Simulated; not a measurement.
# SrAs2Cu4, a composed functional: a self-consistent calculation at fixed positions

Program: an electronic-structure code (development build), plane waves with its own PAW datasets. The cell is disordered. It was generated, and needn't be a real material.

## Input

Lengths are in Å, energies in eV and positions fractional. Keys for the starting density, mixing and convergence are left out.

```yaml
crystal:
  lattice:
    - [5.23059, -0.309896, 0.385996]
    - [0.265551, 6.050131, 0.00202]
    - [0.512911, -0.037446, 3.834096]
  atoms:
    - { symbol: Sr, position: [0.380945, 0.035579, 0.030747] }
    - { symbol: As, position: [0.59096, 0.544186, 0.943098] }
    - { symbol: As, position: [0.13678, 0.301286, 0.602845] }
    - { symbol: Cu, position: [0.868736, 0.859853, 0.64463] }
    - { symbol: Cu, position: [0.026289, 0.629705, 0.099706] }
    - { symbol: Cu, position: [0.764173, 0.286435, 0.317618] }
    - { symbol: Cu, position: [0.341013, 0.666927, 0.514315] }
kpoints:
  mp_grid: { grid: [4, 3, 5], shift: [0.0, 0.0, 0.5] }
magnetization:
  spin_polarized: false
scf:
  occupations: { method: fermi_dirac }
  lower_state_search: "off"
hamiltonian:
  pseudopotentials: { kind: paw }
  xc: { exchange: r2scan, correlation: pbesol }
basis:
  ecutwfc: 500
```

## Result

- Free energy: -39845.0717 eV per cell, -5692.1531 eV per atom (its zero depends on the PAW datasets)
- Energy extrapolated to zero smearing: -39845.0316 eV per cell
- Valence electrons: 116
- k-points at the start of the run: 31
- Spin: not polarised

Electrons near each atom are the smooth valence density's integral over a sphere (radii in Å: Sr 1.40, As 1.40, Cu 1.40). The spheres may overlap, only waves up to 11 Å⁻¹ are summed, and the values aren't ionic charges.

| Atom | Electrons |
|---|---|
| Sr 1 | 8.19 |
| As 2 | 14.24 |
| As 3 | 14.17 |
| Cu 4 | 18.42 |
| Cu 5 | 18.61 |
| Cu 6 | 18.51 |
| Cu 7 | 18.77 |

Long-wave Fourier components of the smooth valence density, as its integral over the cell times exp(-iG·r), in electrons:

| h k l | d, Å | Re | Im |
|---|---|---|---|
| 0 1 0 | 6.055 | -23.1 | 13.8 |
| 1 0 0 | 5.141 | 13.1 | 4.65 |
| 1 -1 0 | 3.948 | -6.29 | 3.03 |
| 1 1 0 | 3.891 | 11.9 | 7.27 |
| 0 0 1 | 3.786 | -12.0 | -0.06 |
| 1 0 1 | 3.400 | 2.44 | 5.30 |
| 0 1 -1 | 3.211 | 5.00 | -5.12 |
| 0 1 1 | 3.210 | -19.8 | 14.0 |
| 0 2 0 | 3.028 | -19.6 | -7.70 |
| 1 -1 1 | 2.978 | -15.7 | 5.75 |
| 1 1 1 | 2.952 | -19.6 | -13.3 |
| 1 0 -1 | 2.788 | -9.47 | 6.51 |
| 1 -2 0 | 2.626 | 8.66 | -12.3 |
| 1 2 0 | 2.592 | -35.9 | 10.5 |

This state isn't known to be the ground state.
